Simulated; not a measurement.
# PAg, PBEsol: a self-consistent calculation at fixed positions

Program: an electronic-structure code (development build), plane waves with its own PAW datasets. The cell is a known structure type with other elements put in, then strained and with its atoms displaced. It was generated, and needn't be a real material.

## Input

Lengths are in Å, energies in eV and positions fractional. Keys for the starting density, mixing and convergence are left out.

```yaml
crystal:
  lattice:
    - [3.267424, 0.0298, 0.016976]
    - [0.0298, 3.250613, -0.009815]
    - [0.016976, -0.009815, 3.2654]
  atoms:
    - { symbol: P, position: [0.569859, 0.497351, 0.465858] }
    - { symbol: Ag, position: [0.928059, 0.014839, 0.984571] }
kpoints:
  mp_grid: { grid: [6, 6, 6], shift: [0.0, 0.0, 0.5] }
magnetization:
  spin_polarized: false
scf:
  occupations: { method: gaussian, width: 0.0494 }
  lower_state_search: "off"
hamiltonian:
  pseudopotentials: { kind: paw }
  xc: pbesol
basis:
  ecutwfc: 420
```

## Result

- Free energy: -8261.2571 eV per cell, -4130.6286 eV per atom (its zero depends on the PAW datasets)
- Energy extrapolated to zero smearing: -8261.2564 eV per cell
- Valence electrons: 24
- k-points at the start of the run: 108
- Spin: not polarised

Electrons near each atom are the smooth valence density's integral over a sphere (radii in Å: P 1.39, Ag 1.40). The spheres may overlap, only waves up to 11 Å⁻¹ are summed, and the values aren't ionic charges.

| Atom | Electrons |
|---|---|
| P 1 | 4.29 |
| Ag 2 | 18.11 |

Long-wave Fourier components of the smooth valence density, as its integral over the cell times exp(-iG·r), in electrons:

| h k l | d, Å | Re | Im |
|---|---|---|---|
| 1 0 0 | 3.267 | 10.1 | 6.71 |
| 0 0 1 | 3.265 | 11.3 | 0.85 |
| 0 1 0 | 3.250 | 11.2 | -1.28 |
| 1 1 0 | 2.325 | 10.1 | 3.25 |
| 1 0 1 | 2.322 | 9.24 | 5.09 |
| 0 1 -1 | 2.311 | 10.5 | -2.03 |
| 1 0 -1 | 2.297 | 9.82 | 3.06 |
| 0 1 1 | 2.296 | 10.6 | 0.18 |
| 1 -1 0 | 2.283 | 8.99 | 4.84 |
| 1 1 1 | 1.897 | 6.76 | 3.42 |
| 1 1 -1 | 1.891 | 7.29 | 2.08 |
| 1 -1 1 | 1.881 | 5.95 | 4.60 |
| 1 -1 -1 | 1.861 | 6.66 | 3.32 |
| 2 0 0 | 1.633 | 3.63 | 4.76 |

This state isn't known to be the ground state.
